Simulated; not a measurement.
# MnRh4Sn2Ni, PBE: a self-consistent calculation at fixed positions

Program: an electronic-structure code (development build), plane waves with its own PAW datasets. The cell is a stack of two films. It was generated, and needn't be a real material.

## Input

Lengths are in Å, energies in eV and positions fractional. Keys for the starting density, mixing and convergence are left out.

```yaml
crystal:
  lattice:
    - [4.263146, 0.074109, -0.054655]
    - [0.104806, 6.091623, -0.023666]
    - [-0.066834, -0.020464, 5.417567]
  atoms:
    - { symbol: Mn, position: [0.779719, 0.533781, 0.232281] }
    - { symbol: Rh, position: [0.316602, 0.774633, 0.219095] }
    - { symbol: Rh, position: [0.326021, 0.285103, 0.198317] }
    - { symbol: Sn, position: [0.768767, 0.026478, 0.2028] }
    - { symbol: Rh, position: [0.399574, 0.620497, 0.701195] }
    - { symbol: Rh, position: [0.393723, 0.099762, 0.724768] }
    - { symbol: Ni, position: [0.889904, 0.364422, 0.704584] }
    - { symbol: Sn, position: [0.868903, 0.881889, 0.691825] }
kpoints:
  mp_grid: { grid: [4, 3, 4], shift: [0.0, 0.0, 0.5] }
magnetization:
  spin_polarized: false
scf:
  occupations: { method: fermi_dirac }
  lower_state_search: "off"
hamiltonian:
  pseudopotentials: { kind: paw }
  xc: pbe
basis:
  ecutwfc: 420
```

## Result

- Free energy: -47394.6114 eV per cell, -5924.3264 eV per atom (its zero depends on the PAW datasets)
- Energy extrapolated to zero smearing: -47394.3443 eV per cell
- Valence electrons: 129
- k-points at the start of the run: 24
- Spin: not polarised

Electrons near each atom are the smooth valence density's integral over a sphere (radii in Å: Mn 1.40, Rh 1.40, Sn 1.40, Ni 1.38). The spheres may overlap, only waves up to 11 Å⁻¹ are summed, and the values aren't ionic charges.

| Atom | Electrons |
|---|---|
| Mn 1 | 14.29 |
| Rh 2 | 16.23 |
| Rh 3 | 16.19 |
| Sn 4 | 12.52 |
| Rh 5 | 16.11 |
| Rh 6 | 16.27 |
| Ni 7 | 17.32 |
| Sn 8 | 12.54 |

Long-wave Fourier components of the smooth valence density, as its integral over the cell times exp(-iG·r), in electrons:

| h k l | d, Å | Re | Im |
|---|---|---|---|
| 0 1 0 | 6.089 | -3.36 | -1.92 |
| 0 0 1 | 5.416 | -3.14 | 2.55 |
| 1 0 0 | 4.260 | -10.5 | -0.46 |
| 0 1 -1 | 4.061 | -2.71 | -4.10 |
| 0 1 1 | 4.033 | 7.62 | -0.85 |
| 1 1 0 | 3.549 | -1.36 | -7.77 |
| 1 -1 0 | 3.436 | -6.51 | 1.18 |
| 1 0 -1 | 3.390 | -0.90 | -8.18 |
| 1 0 1 | 3.309 | -5.23 | 1.65 |
| 0 2 0 | 3.044 | 0.03 | 1.58 |
| 1 1 -1 | 3.003 | -8.08 | 3.74 |
| 1 1 1 | 2.935 | 3.87 | 3.66 |
| 1 -1 -1 | 2.923 | 6.92 | 4.46 |
| 1 -1 1 | 2.880 | -2.94 | -7.45 |

This state isn't known to be the ground state.
